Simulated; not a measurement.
# Mo2B4, a composed functional +U: a self-consistent calculation at fixed positions

Program: an electronic-structure code (development build), plane waves with its own PAW datasets. The cell matches entry 1510763 of the Crystallography Open Database, at 0.980 times its volume per atom.

## Input

Lengths are in Å, energies in eV and positions fractional. Keys for the starting density, mixing and convergence are left out.

```yaml
crystal:
  lattice:
    - [1.50907127, 2.61378691, 0.0]
    - [-1.50907127, 2.61378691, 3.03403272]
    - [3.01814253, 0.0, 3.03403272]
  atoms:
    - { symbol: Mo, position: [0.0, 0.0, 0.0], spin: 2.0 }
    - { symbol: Mo, position: [0.5, 0.5, 0.5], spin: -2.0 }
    - { symbol: B, position: [0.25, 0.4167, 0.0833], spin: 0.0 }
    - { symbol: B, position: [0.75, 0.9167, 0.5833], spin: 0.0 }
    - { symbol: B, position: [0.24995, 0.08335, 0.41665], spin: 0.0 }
    - { symbol: B, position: [0.74995, 0.58335, 0.91665], spin: 0.0 }
kpoints:
  mp_grid: { grid: [7, 5, 5], shift: [0.5, 0.5, 0.5] }
magnetization:
  spin_polarized: true
scf:
  occupations: { method: gaussian, width: 0.0289 }
hamiltonian:
  pseudopotentials: { kind: paw }
  xc:
    exchange: { pbe: { weight: 1.0, kappa: 0.809, mu: 0.2319 } }
    correlation: { lyp: 1.0 }
  hubbard: { projectors: atomic, sites: [{ species: Mo, l: d, u_eff: 1.6 }] }
basis:
  ecutwfc: 420
```

## Result

- Free energy: -10545.3442 eV per cell, -1757.5574 eV per atom (its zero depends on the PAW datasets)
- Energy extrapolated to zero smearing: -10545.3436 eV per cell
- Valence electrons: 40
- k-points at the start of the run: 88
- Spin: collinear, with every site's spin moment under 0.01 μB

Electrons near each atom are the smooth valence density's integral over a sphere (radii in Å: Mo 1.40, B 1.15). The spheres may overlap, only waves up to 11 Å⁻¹ are summed, and the values aren't ionic charges.

| Atom | Electrons |
|---|---|
| Mo 1 | 13.43 |
| Mo 2 | 13.43 |
| B 3 | 3.71 |
| B 4 | 3.71 |
| B 5 | 3.71 |
| B 6 | 3.71 |

Long-wave Fourier components of the smooth valence density, as its integral over the cell times exp(-iG·r), in electrons:

| h k l | d, Å | Re | Im |
|---|---|---|---|
| 0 1 1 | 3.034 | 9.95 | 0.00 |
| 1 0 1 | 2.614 | 10.9 | 0.00 |
| 0 1 -1 | 2.614 | 11.0 | 0.00 |
| 1 1 0 | 2.614 | 10.9 | 0.00 |
| 1 1 2 | 1.980 | 9.71 | 0.00 |
| 1 -1 0 | 1.980 | 9.72 | 0.00 |
| 0 0 2 | 1.980 | 9.72 | 0.00 |
| 0 2 0 | 1.980 | 9.72 | 0.00 |
| 1 2 1 | 1.980 | 9.71 | 0.00 |
| 1 0 -1 | 1.980 | 9.72 | 0.00 |
| 0 2 2 | 1.517 | 4.93 | 0.00 |
| 1 -1 2 | 1.509 | 4.67 | 0.00 |
| 2 1 1 | 1.509 | 4.69 | 0.00 |
| 1 2 -1 | 1.509 | 4.67 | 0.00 |

This state isn't known to be the ground state.
